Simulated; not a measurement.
# Cd2C2N4, a composed functional: a self-consistent calculation at fixed positions

Program: an electronic-structure code (development build), plane waves with its own PAW datasets. The cell is disordered. It was generated, and needn't be a real material.

## Input

Lengths are in Å, energies in eV and positions fractional. Keys for the starting density, mixing and convergence are left out.

```yaml
crystal:
  lattice:
    - [4.159899, 0.370621, -0.714383]
    - [0.590156, 5.315872, 0.534547]
    - [0.362319, -0.552048, 5.029469]
  atoms:
    - { symbol: Cd, position: [0.590229, 0.683293, 0.843128] }
    - { symbol: Cd, position: [0.147788, 0.673117, 0.301071] }
    - { symbol: C, position: [0.032822, 0.96595, 0.854632] }
    - { symbol: C, position: [0.723392, 0.403442, 0.432806] }
    - { symbol: "N", position: [0.578056, 0.1497, 0.689857] }
    - { symbol: "N", position: [0.915806, 0.278299, 0.086437] }
    - { symbol: "N", position: [0.13369, 0.118246, 0.496105] }
    - { symbol: "N", position: [0.13588, 0.422508, 0.74064] }
kpoints:
  mp_grid: { grid: [4, 4, 4], shift: [0.5, 0.5, 0.0] }
magnetization:
  spin_polarized: false
scf:
  occupations: { method: cold, width: 0.0332 }
  lower_state_search: "off"
hamiltonian:
  pseudopotentials: { kind: paw }
  xc: { exchange: { b88: 0.85, slater: 0.15 }, correlation: vwn5 }
basis:
  ecutwfc: 420
```

## Result

- Free energy: -18635.8989 eV per cell, -2329.4874 eV per atom (its zero depends on the PAW datasets)
- Energy extrapolated to zero smearing: -18635.8988 eV per cell
- Valence electrons: 68
- k-points at the start of the run: 32
- Spin: not polarised

Electrons near each atom are the smooth valence density's integral over a sphere (radii in Å: Cd 1.40, C 1.06, N 1.02). The spheres may overlap, only waves up to 11 Å⁻¹ are summed, and the values aren't ionic charges.

| Atom | Electrons |
|---|---|
| Cd 1 | 18.59 |
| Cd 2 | 18.57 |
| C 3 | 3.16 |
| C 4 | 3.16 |
| N 5 | 4.29 |
| N 6 | 4.31 |
| N 7 | 4.30 |
| N 8 | 4.32 |

Long-wave Fourier components of the smooth valence density, as the integral over the cell of the density times exp(-iG·r), in electrons:

| h k l | d, Å | Re | Im |
|---|---|---|---|
| 0 1 0 | 5.289 | -13.4 | 17.0 |
| 0 0 1 | 5.043 | 0.72 | 5.22 |
| 1 0 0 | 4.145 | 3.63 | -4.06 |
| 0 1 1 | 3.683 | 1.10 | 9.13 |
| 0 1 -1 | 3.617 | -4.09 | 2.13 |
| 1 1 0 | 3.588 | 5.92 | -5.21 |
| 1 0 -1 | 3.387 | 7.80 | 27.6 |
| 1 0 1 | 3.045 | -19.3 | -8.85 |
| 1 1 -1 | 3.043 | -17.8 | -0.28 |
| 1 -1 0 | 3.012 | -3.60 | 6.13 |
| 1 1 1 | 2.817 | 13.8 | -19.6 |
| 1 -1 -1 | 2.693 | 16.0 | -11.7 |
| 0 2 0 | 2.644 | -14.4 | -18.9 |
| 0 0 2 | 2.522 | -14.0 | 16.5 |

This state isn't known to be the ground state.
